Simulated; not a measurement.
# Li2P2S6, r2SCAN: a self-consistent calculation at fixed positions

Program: an electronic-structure code (development build), plane waves with its own PAW datasets. The cell is a known structure type with other elements put in, at an estimated volume, with no exact symmetry. It was generated, and needn't be a real material.

## Input

Lengths are in Å, energies in eV and positions fractional. Keys for the starting density, mixing and convergence are left out.

```yaml
crystal:
  lattice:
    - [5.49403891, 3.46254962, -0.12071756]
    - [5.45850085, -3.40617338, -0.02559204]
    - [3.80996614, 0.09130369, -5.3740972]
  atoms:
    - { symbol: Li, position: [0.258845, 0.740736, 0.002544] }
    - { symbol: Li, position: [0.740392, 0.293639, 0.992586] }
    - { symbol: P, position: [0.104733, 0.190249, 0.408038] }
    - { symbol: P, position: [0.836021, 0.841046, 0.590732] }
    - { symbol: S, position: [0.760145, 0.201839, 0.517745] }
    - { symbol: S, position: [0.208591, 0.751183, 0.514044] }
    - { symbol: S, position: [0.180952, 0.234474, 0.63703] }
    - { symbol: S, position: [0.820921, 0.771463, 0.320935] }
    - { symbol: S, position: [0.338809, 0.320075, 0.078224] }
    - { symbol: S, position: [0.665327, 0.702188, 0.945893] }
kpoints:
  mp_grid: { grid: [4, 4, 4], shift: [0.0, 0.5, 0.0] }
magnetization:
  spin_polarized: false
scf:
  occupations: { method: cold, width: 0.0267 }
  lower_state_search: "off"
hamiltonian:
  pseudopotentials: { kind: paw }
  xc: r2scan
basis:
  ecutwfc: 500
```

## Result

- Free energy: -7368.5011 eV per cell, -736.8501 eV per atom (its zero depends on the PAW datasets)
- Energy extrapolated to zero smearing: -7368.5011 eV per cell
- Valence electrons: 52
- k-points at the start of the run: 32
- Spin: not polarised

Electrons near each atom are the smooth valence density's integral over a sphere (radii in Å: Li 1.40, P 1.39, S 1.32). The spheres may overlap, only waves up to 11 Å⁻¹ are summed, and the values aren't ionic charges.

| Atom | Electrons |
|---|---|
| Li 1 | 2.74 |
| Li 2 | 2.75 |
| P 3 | 5.74 |
| P 4 | 5.82 |
| S 5 | 5.79 |
| S 6 | 5.41 |
| S 7 | 5.51 |
| S 8 | 5.39 |
| S 9 | 5.63 |
| S 10 | 5.64 |

Long-wave Fourier components of the smooth valence density, as its integral over the cell times exp(-iG·r), in electrons:

| h k l | d, Å | Re | Im |
|---|---|---|---|
| 0 1 0 | 5.445 | 1.52 | 0.31 |
| 1 0 0 | 5.405 | 4.90 | 0.90 |
| 0 0 1 | 5.321 | -6.66 | -0.38 |
| 1 1 1 | 5.245 | 0.58 | -0.59 |
| 1 0 1 | 4.821 | -10.6 | 0.19 |
| 0 1 1 | 4.688 | -6.63 | 2.06 |
| 1 1 0 | 4.425 | -2.04 | 1.98 |
| 1 -1 0 | 3.433 | 6.60 | 1.47 |
| 1 1 2 | 3.292 | 12.6 | -0.39 |
| 0 1 -1 | 3.287 | -6.40 | 0.63 |
| 2 1 1 | 3.234 | 6.90 | -0.62 |
| 1 0 -1 | 3.227 | -8.03 | 0.35 |
| 1 2 1 | 3.209 | 5.14 | -1.50 |
| 1 -1 1 | 2.921 | -0.69 | -2.23 |

This state isn't known to be the ground state.
